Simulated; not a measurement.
# AuKF3, BLYP: a self-consistent calculation at fixed positions

Program: an electronic-structure code (development build), plane waves with its own PAW datasets. The cell is a known structure type with other elements put in, at an estimated volume. It was generated, and needn't be a real material.

## Input

Lengths are in Å, energies in eV and positions fractional. Keys for the starting density, mixing and convergence are left out.

```yaml
crystal:
  lattice:
    - [4.223752, 0.0, 0.0]
    - [0.0, 4.223752, 0.0]
    - [0.0, 0.0, 4.223752]
  atoms:
    - { symbol: Au, position: [0.0, 0.0, 0.0] }
    - { symbol: K, position: [0.5, 0.5, 0.5] }
    - { symbol: F, position: [0.5, 0.0, 0.0] }
    - { symbol: F, position: [0.0, 0.5, 0.0] }
    - { symbol: F, position: [0.0, 0.0, 0.5] }
kpoints:
  mp_grid: { grid: [4, 4, 4], shift: [0.5, 0.5, 0.5] }
magnetization:
  spin_polarized: false
scf:
  occupations: { method: gaussian, width: 0.0484 }
  lower_state_search: "off"
hamiltonian:
  pseudopotentials: { kind: paw }
  xc: blyp
basis:
  ecutwfc: 420
```

## Result

- Free energy: -17151.3519 eV per cell, -3430.2704 eV per atom (its zero depends on the PAW datasets)
- Energy extrapolated to zero smearing: -17151.3460 eV per cell
- Valence electrons: 49
- k-points at the start of the run: 4
- Spin: not polarised

Electrons near each atom are the smooth valence density's integral over a sphere (radii in Å: Au 1.40, K 1.40, F 0.96). The spheres may overlap, only waves up to 11 Å⁻¹ are summed, and the values aren't ionic charges.

| Atom | Electrons |
|---|---|
| Au 1 | 17.99 |
| K 2 | 7.80 |
| F 3 | 6.72 |
| F 4 | 6.72 |
| F 5 | 6.72 |

Long-wave Fourier components of the smooth valence density, as its integral over the cell times exp(-iG·r), in electrons:

| h k l | d, Å | Re | Im |
|---|---|---|---|
| 0 0 1 | 4.224 | 14.4 | 0.00 |
| 0 1 0 | 4.224 | 14.4 | 0.00 |
| 1 0 0 | 4.224 | 14.4 | 0.00 |
| 0 1 1 | 2.987 | 11.2 | 0.00 |
| 0 1 -1 | 2.987 | 11.2 | 0.00 |
| 1 0 1 | 2.987 | 11.2 | 0.00 |
| 1 0 -1 | 2.987 | 11.2 | 0.00 |
| 1 1 0 | 2.987 | 11.2 | 0.00 |
| 1 -1 0 | 2.987 | 11.2 | 0.00 |
| 1 1 1 | 2.439 | -8.91 | 0.00 |
| 1 1 -1 | 2.439 | -8.91 | 0.00 |
| 1 -1 1 | 2.439 | -8.91 | 0.00 |
| 1 -1 -1 | 2.439 | -8.91 | 0.00 |
| 0 0 2 | 2.112 | 23.7 | 0.00 |

This state isn't known to be the ground state.
